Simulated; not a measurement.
# Ir4Nd2, a composed functional: a self-consistent calculation at fixed positions

Program: an electronic-structure code (development build), plane waves with its own PAW datasets. The cell is a known structure type with other elements put in, then strained and with its atoms displaced. It was generated, and needn't be a real material.

## Input

Lengths are in Å, energies in eV and positions fractional. Keys for the starting density, mixing and convergence are left out.

```yaml
crystal:
  lattice:
    - [-0.058741, 3.712989, 3.578715]
    - [3.768534, -0.03621, 3.556184]
    - [3.763447, 3.685372, -0.031124]
  atoms:
    - { symbol: Ir, position: [0.621818, 0.635354, 0.616931] }
    - { symbol: Ir, position: [0.129362, 0.610779, 0.63489] }
    - { symbol: Ir, position: [0.63915, 0.614218, 0.116884] }
    - { symbol: Ir, position: [0.626174, 0.122692, 0.62176] }
    - { symbol: Nd, position: [0.997357, 0.992162, 0.998942] }
    - { symbol: Nd, position: [0.239007, 0.263012, 0.25501] }
kpoints:
  mp_grid: { grid: [4, 4, 4], shift: [0.0, 0.5, 0.0] }
magnetization:
  spin_polarized: false
scf:
  occupations: { method: gaussian, width: 0.1094 }
  lower_state_search: standard
hamiltonian:
  pseudopotentials: { kind: paw }
  xc: { exchange: r2scan, correlation: pbe }
basis:
  ecutwfc: 500
```

## Result

- Free energy: -62473.8194 eV per cell, -10412.3032 eV per atom (its zero depends on the PAW datasets)
- Energy extrapolated to zero smearing: -62473.7646 eV per cell
- Valence electrons: 96
- k-points at the start of the run: 32
- Spin: not polarised

Electrons near each atom are the smooth valence density's integral over a sphere (radii in Å: Ir 1.40, Nd 1.40). The spheres may overlap, only waves up to 11 Å⁻¹ are summed, and the values aren't ionic charges.

| Atom | Electrons |
|---|---|
| Ir 1 | 16.41 |
| Ir 2 | 16.38 |
| Ir 3 | 16.40 |
| Ir 4 | 16.38 |
| Nd 5 | 11.78 |
| Nd 6 | 11.78 |

Long-wave Fourier components of the smooth valence density, as the integral over the cell of the density times exp(-iG·r), in electrons:

| h k l | d, Å | Re | Im |
|---|---|---|---|
| 1 0 0 | 4.308 | -7.88 | 9.61 |
| 0 1 0 | 4.273 | -10.4 | 8.71 |
| 0 0 1 | 4.268 | -8.88 | 9.42 |
| 1 1 1 | 4.219 | -8.09 | -8.74 |
| 0 1 1 | 3.795 | -1.65 | 1.36 |
| 1 0 1 | 3.717 | 2.53 | -0.14 |
| 1 1 0 | 3.583 | -1.60 | 0.64 |
| 1 -1 0 | 2.678 | 10.8 | 1.27 |
| 1 1 2 | 2.633 | 10.6 | -1.31 |
| 1 0 -1 | 2.624 | 10.6 | 1.00 |
| 1 2 1 | 2.586 | 10.2 | 1.71 |
| 0 1 -1 | 2.583 | 10.1 | 0.17 |
| 2 1 1 | 2.576 | 10.3 | 0.28 |
| 1 -1 -1 | 2.291 | 15.2 | 12.3 |

This state isn't known to be the ground state. Spin polarisation was switched off, and a magnetic state may lie much lower.
